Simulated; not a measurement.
# SnTl2Cl6, PBE: a self-consistent calculation at fixed positions

Program: an electronic-structure code (development build), plane waves with its own PAW datasets. The cell is disordered. It was generated, and needn't be a real material.

## Input

Lengths are in Å, energies in eV and positions fractional. Keys for the starting density, mixing and convergence are left out.

```yaml
crystal:
  lattice:
    - [5.719654, -2.349211, 1.081575]
    - [-0.236024, 6.859437, 1.306162]
    - [-0.653788, -0.334012, 6.458023]
  atoms:
    - { symbol: Sn, position: [0.078771, 0.774844, 0.08306] }
    - { symbol: Tl, position: [0.52061, 0.22596, 0.828912] }
    - { symbol: Tl, position: [0.932667, 0.697492, 0.603293] }
    - { symbol: Cl, position: [0.523652, 0.673707, 0.127249] }
    - { symbol: Cl, position: [0.350598, 0.122983, 0.392565] }
    - { symbol: Cl, position: [0.130415, 0.30572, 0.098776] }
    - { symbol: Cl, position: [0.487979, 0.803145, 0.700316] }
    - { symbol: Cl, position: [0.938794, 0.084017, 0.78241] }
    - { symbol: Cl, position: [0.25462, 0.455304, 0.524218] }
kpoints:
  mp_grid: { grid: [3, 3, 3], shift: [0.0, 0.0, 0.5] }
magnetization:
  spin_polarized: false
scf:
  occupations: { method: fermi_dirac }
  lower_state_search: "off"
hamiltonian:
  pseudopotentials: { kind: paw }
  xc: pbe
basis:
  ecutwfc: 420
```

## Result

- Free energy: -35390.8868 eV per cell, -3932.3208 eV per atom (its zero depends on the PAW datasets)
- Energy extrapolated to zero smearing: -35390.7558 eV per cell
- Valence electrons: 82
- k-points at the start of the run: 14
- Spin: not polarised

Electrons near each atom are the smooth valence density's integral over a sphere (radii in Å: Sn 1.40, Tl 1.40, Cl 1.28). The spheres may overlap, only waves up to 11 Å⁻¹ are summed, and the values aren't ionic charges.

| Atom | Electrons |
|---|---|
| Sn 1 | 11.79 |
| Tl 2 | 11.11 |
| Tl 3 | 11.12 |
| Cl 4 | 6.05 |
| Cl 5 | 6.07 |
| Cl 6 | 6.06 |
| Cl 7 | 6.06 |
| Cl 8 | 6.07 |
| Cl 9 | 6.03 |

Long-wave Fourier components of the smooth valence density, as its integral over the cell times exp(-iG·r), in electrons:

| h k l | d, Å | Re | Im |
|---|---|---|---|
| 0 1 0 | 6.385 | 0.90 | 7.61 |
| 0 0 1 | 6.351 | 4.56 | 11.2 |
| 1 0 0 | 5.764 | 3.37 | -12.0 |
| 1 -1 0 | 5.448 | 4.06 | -11.4 |
| 0 1 1 | 5.000 | 8.27 | 3.13 |
| 1 0 1 | 4.662 | -9.99 | -4.75 |
| 1 -1 -1 | 4.151 | -3.56 | 2.33 |
| 0 1 -1 | 4.130 | -0.49 | -5.00 |
| 1 -1 1 | 4.120 | 0.31 | -2.60 |
| 1 0 -1 | 3.961 | 10.9 | 3.53 |
| 1 1 0 | 3.638 | -5.02 | 14.4 |
| 1 1 1 | 3.488 | 4.84 | -0.38 |
| 1 -2 0 | 3.403 | -6.95 | -2.09 |
| 0 2 0 | 3.192 | -23.6 | -7.49 |

This state isn't known to be the ground state.
